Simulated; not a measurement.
# TmS4, PBEsol: a self-consistent calculation at fixed positions

Program: an electronic-structure code (development build), plane waves with its own PAW datasets. The system is an isolated atom, molecule or cluster in a periodic box.

## Input

Lengths are in Å, energies in eV and positions fractional. Keys for the starting density, mixing and convergence are left out.

```yaml
crystal:
  lattice:
    - [10.529765, 0.0, 0.0]
    - [0.0, 10.529765, 0.0]
    - [0.0, 0.0, 10.529765]
  atoms:
    - { symbol: Tm, position: [0.5, 0.5, 0.5], spin: 2 }
    - { symbol: S, position: [0.638508305, 0.638508305, 0.638508305] }
    - { symbol: S, position: [0.638508305, 0.361491695, 0.361491695] }
    - { symbol: S, position: [0.361491695, 0.638508305, 0.361491695] }
    - { symbol: S, position: [0.361491695, 0.361491695, 0.638508305] }
kpoints:
  mp_grid: { grid: [1, 1, 1], shift: [0.0, 0.0, 0.0] }
magnetization:
  spin_polarized: true
scf:
  occupations: { method: fermi_dirac, width: 0.022 }
hamiltonian:
  pseudopotentials: { kind: paw }
  xc: pbesol
total_charge: -1
basis:
  ecutwfc: 420
```

## Result

- Free energy: -16334.6217 eV per cell, -3266.9243 eV per atom (its zero depends on the PAW datasets)
- Energy extrapolated to zero smearing: -16334.6213 eV per cell
- Valence electrons: 48
- k-points at the start of the run: 1 (the crystal's symmetry wasn't imposed)
- Spin: collinear
- Total spin moment of the cell: about 0.0 μB

Electrons near each atom are the smooth valence density's integral over a sphere (radii in Å: Tm 1.40, S 1.32). The spheres may overlap, only waves up to 11 Å⁻¹ are summed, and the values aren't ionic charges. The spin moments are the program's own, from other spheres that don't overlap.

| Atom | Electrons | Spin moment, μB |
|---|---|---|
| Tm 1 | 20.97 | 1.74 |
| S 2 | 5.04 | 0.28 |
| S 3 | 5.03 | -0.48 |
| S 4 | 5.03 | -0.48 |
| S 5 | 5.03 | -0.48 |

Long-wave Fourier components of the smooth valence density, as its integral over the cell times exp(-iG·r), in electrons:

| h k l | d, Å | Re | Im |
|---|---|---|---|
| 0 0 1 | 10.530 | -36.8 | 0.02 |
| 0 1 0 | 10.530 | -36.8 | 0.02 |
| 1 0 0 | 10.530 | -36.8 | 0.02 |
| 0 1 1 | 7.446 | 30.0 | -0.01 |
| 0 1 -1 | 7.446 | 30.0 | 0.00 |
| 1 0 1 | 7.446 | 30.0 | -0.01 |
| 1 0 -1 | 7.446 | 30.0 | 0.00 |
| 1 1 0 | 7.446 | 30.0 | -0.01 |
| 1 -1 0 | 7.446 | 30.0 | 0.00 |
| 1 1 1 | 6.079 | -25.7 | -9.10 |
| 1 1 -1 | 6.079 | -25.7 | 9.09 |
| 1 -1 1 | 6.079 | -25.7 | 9.09 |
| 1 -1 -1 | 6.079 | -25.7 | -9.09 |
| 0 0 2 | 5.265 | 16.4 | -0.02 |

This state isn't known to be the ground state.
